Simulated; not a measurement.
# Sc2Co6B4, a composed functional: a self-consistent calculation at fixed positions

Program: an electronic-structure code (development build), plane waves with its own PAW datasets. The cell is a slab in vacuum. It was generated, and needn't be a real material.

## Input

Lengths are in Å, energies in eV and positions fractional. Keys for the starting density, mixing and convergence are left out.

```yaml
crystal:
  lattice:
    - [5.016871, 0.0, 0.0]
    - [-2.466685, -4.329261, 0.0]
    - [0.0, 0.0, 21.54936959]
  atoms:
    - { symbol: Sc, position: [0.980912, 0.977183, 0.45546947] }
    - { symbol: Sc, position: [0.0517, 0.063412, 0.59875575] }
    - { symbol: Co, position: [0.009469, 0.49177, 0.39444309] }
    - { symbol: Co, position: [0.973998, 0.49732, 0.53861723] }
    - { symbol: Co, position: [0.501096, 0.547282, 0.40013377] }
    - { symbol: Co, position: [0.474245, 0.449942, 0.52969876] }
    - { symbol: Co, position: [0.471794, 0.019135, 0.40440692] }
    - { symbol: Co, position: [0.510819, 0.981967, 0.52492386] }
    - { symbol: B, position: [0.640176, 0.304439, 0.46333992] }
    - { symbol: B, position: [0.702686, 0.366404, 0.60555691] }
    - { symbol: B, position: [0.391791, 0.731961, 0.46476076] }
    - { symbol: B, position: [0.377319, 0.71908, 0.6004238] }
kpoints:
  mp_grid: { grid: [4, 4, 1], shift: [0.0, 0.5, 0.0] }
magnetization:
  spin_polarized: false
scf:
  occupations: { method: gaussian, width: 0.057 }
  lower_state_search: "off"
hamiltonian:
  pseudopotentials: { kind: paw }
  xc: { exchange: { b88: 0.25, rpbe: 0.75 }, correlation: pbe }
efield:
  axis: 3
  dipole_correction: true
basis:
  ecutwfc: 420
```

## Result

- Free energy: -35694.6217 eV per cell, -2974.5518 eV per atom (its zero depends on the PAW datasets)
- Energy extrapolated to zero smearing: -35694.6088 eV per cell
- Valence electrons: 136
- k-points at the start of the run: 8
- Spin: not polarised

Electrons near each atom are the smooth valence density's integral over a sphere (radii in Å: Sc 1.40, Co 1.39, B 1.15). The spheres may overlap, only waves up to 11 Å⁻¹ are summed, and the values aren't ionic charges.

| Atom | Electrons |
|---|---|
| Sc 1 | 9.60 |
| Sc 2 | 9.45 |
| Co 3 | 16.63 |
| Co 4 | 17.22 |
| Co 5 | 16.96 |
| Co 6 | 17.27 |
| Co 7 | 17.40 |
| Co 8 | 17.79 |
| B 9 | 3.43 |
| B 10 | 2.61 |
| B 11 | 3.77 |
| B 12 | 2.48 |

Long-wave Fourier components of the smooth valence density, as its integral over the cell times exp(-iG·r), in electrons:

| h k l | d, Å | Re | Im |
|---|---|---|---|
| 0 0 1 | 21.549 | -120 | -14.5 |
| 0 0 2 | 10.775 | 79.8 | 21.1 |
| 0 0 3 | 7.183 | -30.8 | -15.4 |
| 0 0 4 | 5.387 | -8.89 | -1.66 |
| 1 0 0 | 4.359 | -18.4 | -3.04 |
| 0 1 0 | 4.329 | -15.2 | -2.68 |
| 1 -1 0 | 4.323 | -17.1 | 0.14 |
| 0 0 5 | 4.310 | 28.2 | 24.2 |
| 1 0 1 | 4.272 | 16.5 | 9.86 |
| 1 0 -1 | 4.272 | 18.0 | -5.46 |
| 0 1 1 | 4.245 | 16.3 | 8.64 |
| 0 1 -1 | 4.245 | 9.18 | -3.65 |
| 1 -1 1 | 4.238 | 16.3 | 7.18 |
| 1 -1 -1 | 4.238 | 13.9 | -6.71 |

This state isn't known to be the ground state.
